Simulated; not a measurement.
# O2Cl2Cr2, PBE +U with spin-orbit coupling: a self-consistent calculation at fixed positions

Program: an electronic-structure code (development build), plane waves with its own PAW datasets. The cell is a known structure type with other elements put in, at an estimated volume. It was generated, and needn't be a real material.

## Input

Lengths are in Å, energies in eV and positions fractional. Keys for the starting density, mixing and convergence are left out.

```yaml
crystal:
  lattice:
    - [3.68806704, 0.0, 0.0]
    - [0.0, 3.27406097, 0.0]
    - [0.0, 0.0, 7.83689985]
  atoms:
    - { symbol: O, position: [0.75, 0.75, 0.9446] }
    - { symbol: O, position: [0.25, 0.25, 0.0554] }
    - { symbol: Cl, position: [0.25, 0.25, 0.66804] }
    - { symbol: Cl, position: [0.75, 0.75, 0.33196] }
    - { symbol: Cr, position: [0.25, 0.75, 0.88068], spin: 3, spin_axis: [0.0, 0.0, 1.0] }
    - { symbol: Cr, position: [0.75, 0.25, 0.11932], spin: 3, spin_axis: [0.0, 0.0, 1.0] }
kpoints:
  mp_grid: { grid: [5, 6, 3], shift: [0.5, 0.0, 0.0] }
magnetization:
  noncollinear: true
  spin_orbit: true
scf:
  occupations: { method: gaussian, width: 0.1711 }
hamiltonian:
  pseudopotentials: { kind: paw_fr }
  xc: pbe
  hubbard:
    projectors: all-electron-ortho-atomic
    sites: [{ species: Cr, l: d, u_eff: 4.78 }]
basis:
  ecutwfc: 420
```

## Result

- Free energy: -10048.5318 eV per cell, -1674.7553 eV per atom (its zero depends on the PAW datasets)
- Energy extrapolated to zero smearing: -10048.5318 eV per cell
- Valence electrons: 54
- k-points at the start of the run: 24
- Spin: spinor wavefunctions
- Total spin moment of the cell: about (0.0, 0.0, 6.0) μB

Electrons near each atom are the smooth valence density's integral over a sphere (radii in Å: O 0.95, Cl 1.28, Cr 1.40). The spheres may overlap, only waves up to 11 Å⁻¹ are summed, and the values aren't ionic charges. The spin moments are the program's own, under a smooth weight round each atom that overlaps its neighbours', so an atom can show some of a neighbour's spin and they needn't add up to the total.

| Atom | Electrons | Spin moment (x, y, z), μB |
|---|---|---|
| O 1 | 5.78 | 0.00, 0.00, 0.40 |
| O 2 | 5.78 | 0.00, 0.00, 0.40 |
| Cl 3 | 6.28 | 0.00, 0.00, 0.02 |
| Cl 4 | 6.28 | 0.00, 0.00, 0.02 |
| Cr 5 | 13.77 | 0.00, 0.00, 2.74 |
| Cr 6 | 13.77 | 0.00, 0.00, 2.74 |

Eigenvalues of the Hubbard occupation matrices (spin and orbital together):

- Cr 5 3d: 0.06 0.07 0.09 0.20 0.22 0.36 0.37 0.98 0.99 0.99
- Cr 6 3d: 0.06 0.07 0.09 0.20 0.22 0.36 0.37 0.98 0.99 0.99

Long-wave Fourier components of the smooth valence density, as its integral over the cell times exp(-iG·r), in electrons:

| h k l | d, Å | Re | Im |
|---|---|---|---|
| 0 0 1 | 7.837 | 23.5 | 0.00 |
| 0 0 2 | 3.918 | 4.43 | 0.00 |
| 1 0 1 | 3.337 | 17.1 | 0.00 |
| 1 0 -1 | 3.337 | -17.1 | 0.00 |
| 0 1 1 | 3.021 | -9.49 | 0.00 |
| 0 1 -1 | 3.021 | 9.49 | 0.00 |
| 1 0 2 | 2.686 | 6.87 | 0.00 |
| 1 0 -2 | 2.686 | -6.87 | 0.00 |
| 0 0 3 | 2.612 | -0.85 | 0.00 |
| 0 1 2 | 2.513 | -25.8 | 0.00 |
| 0 1 -2 | 2.513 | 25.8 | 0.00 |
| 1 1 0 | 2.449 | 3.40 | 0.00 |
| 1 -1 0 | 2.449 | -3.40 | 0.00 |
| 1 1 1 | 2.337 | 6.48 | 0.00 |

This state isn't known to be the ground state.
